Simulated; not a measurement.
# Pt3BPr, r2SCAN: a self-consistent calculation at fixed positions

Program: an electronic-structure code (development build), plane waves with its own PAW datasets. The cell is strained, with displaced atoms. It was generated, and needn't be a real material.

## Input

Lengths are in Å, energies in eV and positions fractional. Keys for the starting density, mixing and convergence are left out.

```yaml
crystal:
  lattice:
    - [4.035929, -0.030822, -0.021681]
    - [-0.030822, 4.070529, 0.011532]
    - [-0.027466, 0.01461, 5.091599]
  atoms:
    - { symbol: Pt, position: [0.953069, 0.455396, 0.482238] }
    - { symbol: Pt, position: [0.519781, 0.015151, 0.514653] }
    - { symbol: B, position: [0.461853, 0.501761, 0.677647] }
    - { symbol: Pr, position: [0.032136, 0.017449, 0.972195] }
    - { symbol: Pt, position: [0.519174, 0.51972, 0.114312] }
kpoints:
  mp_grid: { grid: [5, 5, 4], shift: [0.0, 0.0, 0.0] }
magnetization:
  spin_polarized: false
scf:
  occupations: { method: fermi_dirac }
  lower_state_search: standard
hamiltonian:
  pseudopotentials: { kind: paw }
  xc: r2scan
basis:
  ecutwfc: 500
```

## Result

- Free energy: -44718.3231 eV per cell, -8943.6646 eV per atom (its zero depends on the PAW datasets)
- Energy extrapolated to zero smearing: -44718.1642 eV per cell
- Valence electrons: 70
- k-points at the start of the run: 51
- Spin: not polarised

Electrons near each atom are the smooth valence density's integral over a sphere (radii in Å: Pt 1.40, B 1.15, Pr 1.40). The spheres may overlap, only waves up to 11 Å⁻¹ are summed, and the values aren't ionic charges.

| Atom | Electrons |
|---|---|
| Pt 1 | 17.25 |
| Pt 2 | 17.22 |
| B 3 | 2.91 |
| Pr 4 | 10.43 |
| Pt 5 | 17.22 |

Long-wave Fourier components of the smooth valence density, as its integral over the cell times exp(-iG·r), in electrons:

| h k l | d, Å | Re | Im |
|---|---|---|---|
| 0 0 1 | 5.091 | -10.3 | -6.42 |
| 0 1 0 | 4.070 | -7.06 | -4.21 |
| 1 0 0 | 4.035 | -8.06 | 5.17 |
| 0 1 1 | 3.188 | -1.78 | 14.2 |
| 1 0 -1 | 3.179 | -3.50 | -9.64 |
| 0 1 -1 | 3.171 | -3.35 | -4.80 |
| 1 0 1 | 3.146 | -0.22 | 0.20 |
| 1 -1 0 | 2.888 | -4.06 | 0.01 |
| 1 1 0 | 2.844 | -2.67 | -7.19 |
| 0 0 2 | 2.546 | 22.5 | -8.07 |
| 1 -1 -1 | 2.524 | 28.6 | 3.64 |
| 1 -1 1 | 2.499 | 27.9 | -4.72 |
| 1 1 -1 | 2.487 | 28.0 | 4.08 |
| 1 1 1 | 2.479 | 23.7 | -4.21 |

This state isn't known to be the ground state.
